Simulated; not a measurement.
# Pd4Ca2, r2SCAN: a self-consistent calculation at fixed positions

Program: an electronic-structure code (development build), plane waves with its own PAW datasets. The cell is strained, with displaced atoms. It was generated, and needn't be a real material.

## Input

Lengths are in Å, energies in eV and positions fractional. Keys for the starting density, mixing and convergence are left out.

```yaml
crystal:
  lattice:
    - [-2.139979, 2.363445, 4.939814]
    - [4.214802, 0.013484, -0.033774]
    - [2.166947, 6.527022, -4.686305]
  atoms:
    - { symbol: Pd, position: [0.183536, 0.262441, 0.630296] }
    - { symbol: Pd, position: [0.532673, 0.198928, 0.1186] }
    - { symbol: Pd, position: [0.415224, 0.796774, 0.877777] }
    - { symbol: Pd, position: [0.841947, 0.723612, 0.383976] }
    - { symbol: Ca, position: [0.041999, 0.059605, 0.971402] }
    - { symbol: Ca, position: [0.537601, 0.994587, 0.472028] }
kpoints:
  mp_grid: { grid: [4, 5, 3], shift: [0.5, 0.5, 0.0] }
magnetization:
  spin_polarized: false
scf:
  occupations: { method: fermi_dirac }
  lower_state_search: "off"
hamiltonian:
  pseudopotentials: { kind: paw }
  xc: r2scan
basis:
  ecutwfc: 500
```

## Result

- Free energy: -31585.7038 eV per cell, -5264.2840 eV per atom (its zero depends on the PAW datasets)
- Energy extrapolated to zero smearing: -31585.6563 eV per cell
- Valence electrons: 92
- k-points at the start of the run: 30
- Spin: not polarised

Electrons near each atom are the smooth valence density's integral over a sphere (radii in Å: Pd 1.40, Ca 1.40). The spheres may overlap, only waves up to 11 Å⁻¹ are summed, and the values aren't ionic charges.

| Atom | Electrons |
|---|---|
| Pd 1 | 17.06 |
| Pd 2 | 17.13 |
| Pd 3 | 17.10 |
| Pd 4 | 17.07 |
| Ca 5 | 8.34 |
| Ca 6 | 8.40 |

Long-wave Fourier components of the smooth valence density, as the integral over the cell of the density times exp(-iG·r), in electrons:

| h k l | d, Å | Re | Im |
|---|---|---|---|
| 0 0 1 | 7.900 | 0.37 | 1.39 |
| 1 0 0 | 5.382 | -14.1 | -6.21 |
| 1 0 -1 | 4.853 | -43.2 | -9.66 |
| 1 0 1 | 4.130 | 9.41 | -4.17 |
| 0 0 2 | 3.950 | 14.8 | 4.68 |
| 1 -1 -1 | 3.889 | 9.96 | -2.68 |
| 0 1 0 | 3.843 | 17.7 | -2.25 |
| 1 -1 0 | 3.755 | 5.38 | -2.82 |
| 0 1 1 | 3.753 | 9.48 | -2.99 |
| 1 0 -2 | 3.483 | 12.3 | -1.44 |
| 1 -1 -2 | 3.273 | 5.37 | 4.82 |
| 0 1 -1 | 3.219 | 5.89 | -3.54 |
| 0 1 2 | 3.067 | -34.8 | 2.36 |
| 1 -1 1 | 3.046 | -35.0 | 1.26 |

This state isn't known to be the ground state.
